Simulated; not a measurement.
# GeBaAg2Zn4, PBE: a self-consistent calculation at fixed positions

Program: an electronic-structure code (development build), plane waves with its own PAW datasets. The cell is a known structure type with other elements put in, then strained and with its atoms displaced. It was generated, and needn't be a real material.

## Input

Lengths are in Å, energies in eV and positions fractional. Keys for the starting density, mixing and convergence are left out.

```yaml
crystal:
  lattice:
    - [-3.279306, 3.455056, 3.849057]
    - [3.306815, -3.388217, 3.813761]
    - [3.218703, 3.329325, -3.790236]
  atoms:
    - { symbol: Ge, position: [0.492344, 0.492017, 0.973451] }
    - { symbol: Ba, position: [0.995148, 0.018268, 0.0096] }
    - { symbol: Ag, position: [0.704708, 0.210318, 0.501943] }
    - { symbol: Ag, position: [0.31819, 0.804156, 0.525252] }
    - { symbol: Zn, position: [0.853156, 0.862225, 0.386309] }
    - { symbol: Zn, position: [0.489262, 0.481574, 0.629165] }
    - { symbol: Zn, position: [0.153506, 0.532242, 0.993734] }
    - { symbol: Zn, position: [0.553962, 0.190158, 0.035835] }
kpoints:
  mp_grid: { grid: [4, 4, 4], shift: [0.5, 0.0, 0.0] }
magnetization:
  spin_polarized: false
scf:
  occupations: { method: fermi_dirac }
  lower_state_search: "off"
hamiltonian:
  pseudopotentials: { kind: paw }
  xc: pbe
basis:
  ecutwfc: 420
```

## Result

- Free energy: -38697.7068 eV per cell, -4837.2133 eV per atom (its zero depends on the PAW datasets)
- Energy extrapolated to zero smearing: -38697.6401 eV per cell
- Valence electrons: 110
- k-points at the start of the run: 32
- Spin: not polarised

Electrons near each atom are the smooth valence density's integral over a sphere (radii in Å: Ge 1.40, Ba 1.40, Ag 1.40, Zn 1.40). The spheres may overlap, only waves up to 11 Å⁻¹ are summed, and the values aren't ionic charges.

| Atom | Electrons |
|---|---|
| Ge 1 | 13.76 |
| Ba 2 | 7.46 |
| Ag 3 | 18.23 |
| Ag 4 | 18.13 |
| Zn 5 | 11.38 |
| Zn 6 | 11.74 |
| Zn 7 | 11.43 |
| Zn 8 | 11.59 |

Long-wave Fourier components of the smooth valence density, as its integral over the cell times exp(-iG·r), in electrons:

| h k l | d, Å | Re | Im |
|---|---|---|---|
| 1 0 0 | 5.123 | -24.9 | 2.95 |
| 0 1 -1 | 5.035 | -20.9 | 1.43 |
| 0 1 0 | 4.986 | -6.17 | -2.62 |
| 1 0 -1 | 4.949 | -4.80 | 0.41 |
| 1 -1 0 | 4.745 | -7.64 | 1.16 |
| 0 0 1 | 4.660 | -8.51 | 3.14 |
| 1 1 -1 | 3.831 | -24.2 | 1.65 |
| 1 -1 1 | 3.391 | 15.0 | 0.22 |
| 1 -1 -1 | 3.262 | 17.0 | -1.50 |
| 2 0 -1 | 2.991 | 28.9 | -27.3 |
| 1 1 0 | 2.985 | 35.6 | 24.1 |
| 0 2 -1 | 2.971 | 28.9 | -26.2 |
| 1 1 -2 | 2.935 | 33.5 | 25.2 |
| 2 -1 0 | 2.831 | 8.10 | 17.8 |

This state isn't known to be the ground state.
